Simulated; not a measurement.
# Cs2MoNaTe6, a composed functional: a self-consistent calculation at fixed positions

Program: an electronic-structure code (development build), plane waves with its own PAW datasets. The cell is a known structure type with other elements put in, at an estimated volume. It was generated, and needn't be a real material.

## Input

Lengths are in Å, energies in eV and positions fractional. Keys for the starting density, mixing and convergence are left out.

```yaml
crystal:
  lattice:
    - [0.0, 5.25856829, 5.25856829]
    - [5.25856829, 0.0, 5.25856829]
    - [5.25856829, 5.25856829, 0.0]
  atoms:
    - { symbol: Cs, position: [0.25, 0.25, 0.25] }
    - { symbol: Cs, position: [0.75, 0.75, 0.75] }
    - { symbol: Mo, position: [0.0, 0.0, 0.0] }
    - { symbol: Na, position: [0.5, 0.5, 0.5] }
    - { symbol: Te, position: [0.765, 0.235, 0.235] }
    - { symbol: Te, position: [0.235, 0.765, 0.235] }
    - { symbol: Te, position: [0.235, 0.765, 0.765] }
    - { symbol: Te, position: [0.765, 0.235, 0.765] }
    - { symbol: Te, position: [0.235, 0.235, 0.765] }
    - { symbol: Te, position: [0.765, 0.765, 0.235] }
kpoints:
  mp_grid: { grid: [3, 3, 3], shift: [0.0, 0.0, 0.0] }
magnetization:
  spin_polarized: false
scf:
  occupations: { method: fermi_dirac }
  lower_state_search: "off"
hamiltonian:
  pseudopotentials: { kind: paw }
  xc:
    exchange: { pbe: { weight: 1.0, kappa: 1.222, mu: 0.2256 } }
    correlation: lyp
basis:
  ecutwfc: 420
```

## Result

- Free energy: -59734.8088 eV per cell, -5973.4809 eV per atom (its zero depends on the PAW datasets)
- Energy extrapolated to zero smearing: -59734.6153 eV per cell
- Valence electrons: 137
- k-points at the start of the run: 4
- Spin: not polarised

Electrons near each atom are the smooth valence density's integral over a sphere (radii in Å: Cs 1.40, Mo 1.40, Na 1.40, Te 1.40). The spheres may overlap, only waves up to 11 Å⁻¹ are summed, and the values aren't ionic charges.

| Atom | Electrons |
|---|---|
| Cs 1 | 6.73 |
| Cs 2 | 6.73 |
| Mo 3 | 13.40 |
| Na 4 | 8.60 |
| Te 5 | 14.28 |
| Te 6 | 14.28 |
| Te 7 | 14.28 |
| Te 8 | 14.28 |
| Te 9 | 14.28 |
| Te 10 | 14.28 |

Long-wave Fourier components of the smooth valence density, as its integral over the cell times exp(-iG·r), in electrons:

| h k l | d, Å | Re | Im |
|---|---|---|---|
| 0 0 1 | 6.072 | 11.5 | 0.00 |
| 0 1 0 | 6.072 | 11.5 | 0.00 |
| 1 0 0 | 6.072 | 11.5 | 0.00 |
| 1 1 1 | 6.072 | 11.5 | 0.00 |
| 0 1 1 | 5.259 | 33.9 | 0.00 |
| 1 0 1 | 5.259 | 33.9 | 0.00 |
| 1 1 0 | 5.259 | 33.9 | 0.00 |
| 0 1 -1 | 3.718 | 3.64 | 0.00 |
| 1 0 -1 | 3.718 | 3.64 | 0.00 |
| 1 1 2 | 3.718 | 3.64 | 0.00 |
| 1 -1 0 | 3.718 | 3.64 | 0.00 |
| 1 2 1 | 3.718 | 3.64 | 0.00 |
| 2 1 1 | 3.718 | 3.64 | 0.00 |
| 0 1 2 | 3.171 | -0.30 | 0.00 |

This state isn't known to be the ground state.
